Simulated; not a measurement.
# AuTe6Zn, PBE: a self-consistent calculation at fixed positions

Program: an electronic-structure code (development build), plane waves with its own PAW datasets. The cell is a known structure type with other elements put in, then strained and with its atoms displaced. It was generated, and needn't be a real material.

## Input

Lengths are in Å, energies in eV and positions fractional. Keys for the starting density, mixing and convergence are left out.

```yaml
crystal:
  lattice:
    - [3.423834, 6.012656, 0.155392]
    - [-3.345587, 5.96748, -0.025432]
    - [0.141186, -3.923971, 6.144354]
  atoms:
    - { symbol: Au, position: [0.018789, 0.980742, 0.998111] }
    - { symbol: Te, position: [0.243606, 0.66366, 0.775572] }
    - { symbol: Te, position: [0.862008, 0.259762, 0.740905] }
    - { symbol: Te, position: [0.61472, 0.870156, 0.733196] }
    - { symbol: Te, position: [0.762198, 0.354245, 0.238854] }
    - { symbol: Te, position: [0.161519, 0.742896, 0.249915] }
    - { symbol: Te, position: [0.365026, 0.111394, 0.266804] }
    - { symbol: Zn, position: [0.504697, 0.472831, 0.494698] }
kpoints:
  mp_grid: { grid: [3, 3, 3], shift: [0.5, 0.5, 0.0] }
magnetization:
  spin_polarized: false
scf:
  occupations: { method: fermi_dirac }
  lower_state_search: "off"
hamiltonian:
  pseudopotentials: { kind: paw }
  xc: pbe
basis:
  ecutwfc: 420
```

## Result

- Free energy: -58343.0373 eV per cell, -7292.8797 eV per atom (its zero depends on the PAW datasets)
- Energy extrapolated to zero smearing: -58342.8797 eV per cell
- Valence electrons: 127
- k-points at the start of the run: 14
- Spin: not polarised

Electrons near each atom are the smooth valence density's integral over a sphere (radii in Å: Au 1.40, Te 1.40, Zn 1.40). The spheres may overlap, only waves up to 11 Å⁻¹ are summed, and the values aren't ionic charges.

| Atom | Electrons |
|---|---|
| Au 1 | 18.42 |
| Te 2 | 14.29 |
| Te 3 | 14.00 |
| Te 4 | 13.94 |
| Te 5 | 14.05 |
| Te 6 | 14.04 |
| Te 7 | 14.04 |
| Zn 8 | 11.49 |

Long-wave Fourier components of the smooth valence density, as its integral over the cell times exp(-iG·r), in electrons:

| h k l | d, Å | Re | Im |
|---|---|---|---|
| 0 0 1 | 6.180 | 5.37 | -0.33 |
| 1 0 0 | 5.735 | 3.96 | -4.00 |
| 1 1 -1 | 5.663 | 10.6 | 0.54 |
| 0 1 0 | 5.529 | 8.55 | 2.13 |
| 1 1 0 | 5.080 | 40.5 | -4.81 |
| 0 1 -1 | 5.034 | 35.1 | 4.77 |
| 1 0 -1 | 4.864 | 40.1 | -4.13 |
| 1 0 1 | 3.756 | 12.9 | -2.87 |
| 1 1 -2 | 3.628 | 13.9 | 4.95 |
| 0 1 1 | 3.573 | 8.39 | 5.03 |
| 2 1 -1 | 3.457 | -3.81 | -4.21 |
| 1 2 -1 | 3.420 | -1.28 | 3.22 |
| 1 -1 0 | 3.381 | -14.2 | -4.38 |
| 0 1 -2 | 3.185 | 3.54 | -0.31 |

This state isn't known to be the ground state.
